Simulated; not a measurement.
# Ag4Pt2Mg2O3SbCr, r2SCAN: a self-consistent calculation at fixed positions

Program: an electronic-structure code (development build), plane waves with its own PAW datasets. The cell is a stack of two films. It was generated, and needn't be a real material.

## Input

Lengths are in Å, energies in eV and positions fractional. Keys for the starting density, mixing and convergence are left out.

```yaml
crystal:
  lattice:
    - [4.121213, -0.084604, -0.071153]
    - [-1.193081, 3.872673, 0.030485]
    - [-0.210262, 0.035816, 12.244595]
  atoms:
    - { symbol: Ag, position: [0.084455, 0.699187, 0.287534] }
    - { symbol: Ag, position: [0.772752, 0.090316, 0.607903] }
    - { symbol: Ag, position: [0.770581, 0.065643, 0.125867] }
    - { symbol: Ag, position: [0.437052, 0.374732, 0.445829] }
    - { symbol: Pt, position: [0.452965, 0.411645, 0.201559] }
    - { symbol: Pt, position: [0.102099, 0.725283, 0.527921] }
    - { symbol: Mg, position: [0.057922, 0.745556, 0.037714] }
    - { symbol: Mg, position: [0.797886, 0.087852, 0.363746] }
    - { symbol: O, position: [0.658114, 0.251142, 0.759042] }
    - { symbol: O, position: [0.63476, 0.694363, 0.888672] }
    - { symbol: O, position: [0.181788, 0.740293, 0.751759] }
    - { symbol: Sb, position: [0.149601, 0.280148, 0.897796] }
    - { symbol: Cr, position: [0.723932, 0.765428, 0.750331] }
kpoints:
  mp_grid: { grid: [5, 5, 2], shift: [0.5, 0.0, 0.5] }
magnetization:
  spin_polarized: false
scf:
  occupations: { method: fermi_dirac, width: 0.016 }
  lower_state_search: "off"
hamiltonian:
  pseudopotentials: { kind: paw }
  xc: r2scan
basis:
  ecutwfc: 500
```

## Result

- Free energy: -70921.8028 eV per cell, -5455.5233 eV per atom (its zero depends on the PAW datasets)
- Energy extrapolated to zero smearing: -70921.7996 eV per cell
- Valence electrons: 179
- k-points at the start of the run: 25
- Spin: not polarised

Electrons near each atom are the smooth valence density's integral over a sphere (radii in Å: Ag 1.40, Pt 1.40, Mg 1.40, O 0.95, Sb 1.40, Cr 1.40). The spheres may overlap, only waves up to 11 Å⁻¹ are summed, and the values aren't ionic charges.

| Atom | Electrons |
|---|---|
| Ag 1 | 18.37 |
| Ag 2 | 18.50 |
| Ag 3 | 18.39 |
| Ag 4 | 18.32 |
| Pt 5 | 17.18 |
| Pt 6 | 17.07 |
| Mg 7 | 9.22 |
| Mg 8 | 9.26 |
| O 9 | 5.65 |
| O 10 | 5.72 |
| O 11 | 5.57 |
| Sb 12 | 12.99 |
| Cr 13 | 14.54 |

Long-wave Fourier components of the smooth valence density, as its integral over the cell times exp(-iG·r), in electrons:

| h k l | d, Å | Re | Im |
|---|---|---|---|
| 0 0 1 | 12.239 | -15.5 | -11.1 |
| 0 0 2 | 6.120 | -8.96 | -6.30 |
| 0 0 3 | 4.080 | -19.5 | 0.61 |
| 1 0 0 | 3.912 | 11.3 | 14.4 |
| 0 1 0 | 3.847 | 1.09 | 4.57 |
| 1 0 -1 | 3.761 | 15.6 | -0.41 |
| 1 0 1 | 3.693 | -9.10 | 2.85 |
| 0 1 1 | 3.675 | -4.88 | 8.90 |
| 0 1 -1 | 3.665 | 8.43 | -10.3 |
| 1 0 -2 | 3.344 | -16.0 | -11.6 |
| 1 -1 0 | 3.311 | 3.48 | 6.91 |
| 0 1 2 | 3.264 | 3.03 | -30.4 |
| 1 0 2 | 3.250 | 31.0 | -15.0 |
| 0 1 -2 | 3.250 | 2.40 | 13.0 |

This state isn't known to be the ground state.
